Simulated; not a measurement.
# Mn2In2O6, PBE +U: a self-consistent calculation at fixed positions

Program: an electronic-structure code (development build), plane waves with its own PAW datasets. The cell is a known structure type with other elements put in, then strained and with its atoms displaced. It was generated, and needn't be a real material.

## Input

Lengths are in Å, energies in eV and positions fractional. Keys for the starting density, mixing and convergence are left out.

```yaml
crystal:
  lattice:
    - [-0.005653, 5.973705, 0.016437]
    - [5.419892, -2.992055, -0.039096]
    - [0.015282, -0.007486, -2.634015]
  atoms:
    - { symbol: Mn, position: [0.500346, 0.505568, 0.972092], spin: 4.5 }
    - { symbol: Mn, position: [0.999444, 0.50122, 0.014046], spin: 4.5 }
    - { symbol: In, position: [5.0e-05, 0.000145, 0.981902] }
    - { symbol: In, position: [0.49345, 0.993796, 0.501424] }
    - { symbol: O, position: [0.700866, 0.997372, 0.997147] }
    - { symbol: O, position: [0.306015, 0.005169, 0.009988] }
    - { symbol: O, position: [0.339134, 0.66769, 0.49434] }
    - { symbol: O, position: [0.65607, 0.325878, 0.493621] }
    - { symbol: O, position: [0.114795, 0.236488, 0.515461] }
    - { symbol: O, position: [0.883294, 0.772814, 0.506708] }
kpoints:
  mp_grid: { grid: [4, 4, 7], shift: [0.5, 0.5, 0.0] }
magnetization:
  spin_polarized: true
scf:
  occupations: { method: fermi_dirac }
  lower_state_search: full
hamiltonian:
  pseudopotentials: { kind: paw }
  xc: pbe
  hubbard:
    projectors: all-electron-ortho-atomic
    sites:
      - { species: Mn, l: d, u_eff: 4.0 }
      - { species: O, l: p, u_eff: 2.01 }
    double_counting: amf
basis:
  ecutwfc: 420
```

## Result

- Free energy: -22378.0970 eV per cell, -2237.8097 eV per atom (its zero depends on the PAW datasets)
- Energy extrapolated to zero smearing: -22378.0374 eV per cell
- Valence electrons: 92
- k-points at the start of the run: 56
- Spin: collinear
- Total spin moment of the cell: about 2.0 μB

Electrons near each atom are the smooth valence density's integral over a sphere (radii in Å: Mn 1.40, In 1.40, O 0.95). The spheres may overlap, only waves up to 11 Å⁻¹ are summed, and the values aren't ionic charges. The spin moments are the program's own, from other spheres that don't overlap.

| Atom | Electrons | Spin moment, μB |
|---|---|---|
| Mn 1 | 14.28 | 0.81 |
| Mn 2 | 14.17 | 0.83 |
| In 3 | 14.71 | -0.02 |
| In 4 | 15.14 | 0.03 |
| O 5 | 6.19 | 0.01 |
| O 6 | 6.24 | 0.01 |
| O 7 | 5.88 | 0.06 |
| O 8 | 5.83 | 0.07 |
| O 9 | 5.94 | 0.01 |
| O 10 | 5.98 | 0.02 |

Long-wave Fourier components of the smooth valence density, as its integral over the cell times exp(-iG·r), in electrons:

| h k l | d, Å | Re | Im |
|---|---|---|---|
| 0 1 0 | 5.417 | 2.17 | 0.71 |
| 1 -1 0 | 5.235 | -0.36 | 0.62 |
| 1 0 0 | 5.227 | -1.32 | -0.31 |
| 1 -2 0 | 3.093 | 1.34 | -0.78 |
| 1 1 0 | 3.088 | 0.68 | -0.44 |
| 2 -1 0 | 2.987 | 5.05 | 0.57 |
| 0 2 0 | 2.708 | 28.8 | -0.14 |
| 0 0 1 | 2.634 | 10.6 | 1.72 |
| 2 -2 0 | 2.618 | 22.0 | 1.16 |
| 2 0 0 | 2.614 | 23.3 | 0.77 |
| 0 1 1 | 2.380 | -7.00 | 0.12 |
| 1 -1 -1 | 2.363 | 7.99 | -3.47 |
| 0 1 -1 | 2.358 | -7.23 | 0.16 |
| 1 0 1 | 2.353 | 7.78 | -0.73 |

This state isn't known to be the ground state.
